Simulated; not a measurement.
# I2Sb2Se4Mn2, r2SCAN: a self-consistent calculation at fixed positions

Program: an electronic-structure code (development build), plane waves with its own PAW datasets. The cell is strained, with displaced atoms. It was generated, and needn't be a real material.

## Input

Lengths are in Å, energies in eV and positions fractional. Keys for the starting density, mixing and convergence are left out.

```yaml
crystal:
  lattice:
    - [-0.005832, 4.163159, -0.040599]
    - [6.816358, -2.091203, -0.024231]
    - [0.2967, 0.101301, -10.393944]
  atoms:
    - { symbol: I, position: [0.357976, 0.720692, 0.894136] }
    - { symbol: I, position: [0.62457, 0.342982, 0.072987] }
    - { symbol: Sb, position: [0.265693, 0.576922, 0.33221] }
    - { symbol: Sb, position: [0.755042, 0.422337, 0.671447] }
    - { symbol: Se, position: [0.041275, 0.19524, 0.767314] }
    - { symbol: Se, position: [0.948421, 0.851099, 0.26148] }
    - { symbol: Se, position: [0.324543, 0.719232, 0.590001] }
    - { symbol: Se, position: [0.556781, 0.269338, 0.461446] }
    - { symbol: Mn, position: [0.038058, 0.005726, 0.518838] }
    - { symbol: Mn, position: [0.079222, 0.986809, 0.008533] }
kpoints:
  mp_grid: { grid: [5, 3, 2], shift: [0.5, 0.0, 0.5] }
magnetization:
  spin_polarized: false
scf:
  occupations: { method: fermi_dirac }
  lower_state_search: "off"
hamiltonian:
  pseudopotentials: { kind: paw }
  xc: r2scan
basis:
  ecutwfc: 500
```

## Result

- Free energy: -57770.6077 eV per cell, -5777.0608 eV per atom (its zero depends on the PAW datasets)
- Energy extrapolated to zero smearing: -57770.3861 eV per cell
- Valence electrons: 158
- k-points at the start of the run: 15
- Spin: not polarised

Electrons near each atom are the smooth valence density's integral over a sphere (radii in Å: I 1.40, Sb 1.40, Se 1.40, Mn 1.40). The spheres may overlap, only waves up to 11 Å⁻¹ are summed, and the values aren't ionic charges.

| Atom | Electrons |
|---|---|
| I 1 | 15.05 |
| I 2 | 15.03 |
| Sb 3 | 12.77 |
| Sb 4 | 13.05 |
| Se 5 | 15.01 |
| Se 6 | 14.87 |
| Se 7 | 14.91 |
| Se 8 | 15.07 |
| Mn 9 | 13.90 |
| Mn 10 | 13.77 |

Long-wave Fourier components of the smooth valence density, as its integral over the cell times exp(-iG·r), in electrons:

| h k l | d, Å | Re | Im |
|---|---|---|---|
| 0 0 1 | 10.390 | -13.7 | 8.43 |
| 0 1 0 | 6.809 | 2.12 | 0.59 |
| 0 1 1 | 5.789 | 15.3 | -0.55 |
| 0 1 -1 | 5.606 | -4.70 | 3.47 |
| 0 0 2 | 5.195 | 15.4 | -2.80 |
| 0 1 2 | 4.202 | 4.19 | -4.48 |
| 0 1 -2 | 4.062 | 25.2 | -9.33 |
| 1 -1 0 | 3.985 | 6.40 | -12.5 |
| 1 0 0 | 3.977 | 11.3 | -15.5 |
| 1 0 1 | 3.751 | 7.62 | 3.23 |
| 1 -1 1 | 3.731 | -13.3 | -12.6 |
| 1 -1 -1 | 3.710 | 24.0 | 10.6 |
| 1 0 -1 | 3.679 | -3.30 | 1.07 |
| 0 0 3 | 3.463 | 8.93 | 4.81 |

This state isn't known to be the ground state.
